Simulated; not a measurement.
# CeAu2B2, a composed functional: a self-consistent calculation at fixed positions

Program: an electronic-structure code (development build), plane waves with its own PAW datasets. The cell is a known structure type with other elements put in, then strained and with its atoms displaced. It was generated, and needn't be a real material.

## Input

Lengths are in Å, energies in eV and positions fractional. Keys for the starting density, mixing and convergence are left out.

```yaml
crystal:
  lattice:
    - [0.015137, 4.107647, 0.028714]
    - [4.022177, 0.015137, -0.017713]
    - [2.039898, 2.02696, -4.826837]
  atoms:
    - { symbol: Ce, position: [0.975607, 0.023844, 0.027199] }
    - { symbol: Au, position: [0.778996, 0.190817, 0.450581] }
    - { symbol: Au, position: [0.204444, 0.722775, 0.47506] }
    - { symbol: B, position: [0.271078, 0.338557, 0.394003] }
    - { symbol: B, position: [0.591141, 0.58291, 0.688378] }
kpoints:
  mp_grid: { grid: [5, 5, 4], shift: [0.0, 0.0, 0.5] }
magnetization:
  spin_polarized: false
scf:
  occupations: { method: cold, width: 0.0111 }
  lower_state_search: "off"
hamiltonian:
  pseudopotentials: { kind: paw }
  xc: { exchange: pbe, correlation: lda }
basis:
  ecutwfc: 420
```

## Result

- Free energy: -33440.2339 eV per cell, -6688.0468 eV per atom (its zero depends on the PAW datasets)
- Energy extrapolated to zero smearing: -33440.2338 eV per cell
- Valence electrons: 56
- k-points at the start of the run: 50
- Spin: not polarised

Electrons near each atom are the smooth valence density's integral over a sphere (radii in Å: Ce 1.40, Au 1.40, B 1.15). The spheres may overlap, only waves up to 11 Å⁻¹ are summed, and the values aren't ionic charges.

| Atom | Electrons |
|---|---|
| Ce 1 | 9.50 |
| Au 2 | 18.52 |
| Au 3 | 18.67 |
| B 4 | 3.74 |
| B 5 | 2.67 |

Long-wave Fourier components of the smooth valence density, as its integral over the cell times exp(-iG·r), in electrons:

| h k l | d, Å | Re | Im |
|---|---|---|---|
| 0 0 1 | 4.832 | -24.8 | -7.89 |
| 1 0 0 | 3.799 | 10.9 | 0.42 |
| 1 0 1 | 3.761 | 0.85 | -1.61 |
| 0 1 1 | 3.725 | 1.26 | -4.37 |
| 0 1 0 | 3.702 | 6.16 | -0.91 |
| 1 1 1 | 2.885 | -12.7 | -11.7 |
| 1 -1 0 | 2.863 | -14.1 | 6.44 |
| 1 0 -1 | 2.552 | -1.38 | 3.56 |
| 0 1 2 | 2.525 | 8.15 | 1.23 |
| 1 0 2 | 2.517 | 6.39 | -0.11 |
| 0 1 -1 | 2.503 | 4.37 | 1.04 |
| 1 -1 -1 | 2.481 | 17.3 | -7.04 |
| 1 1 0 | 2.481 | 20.9 | 5.95 |
| 1 1 2 | 2.473 | 14.6 | 12.4 |

This state isn't known to be the ground state.
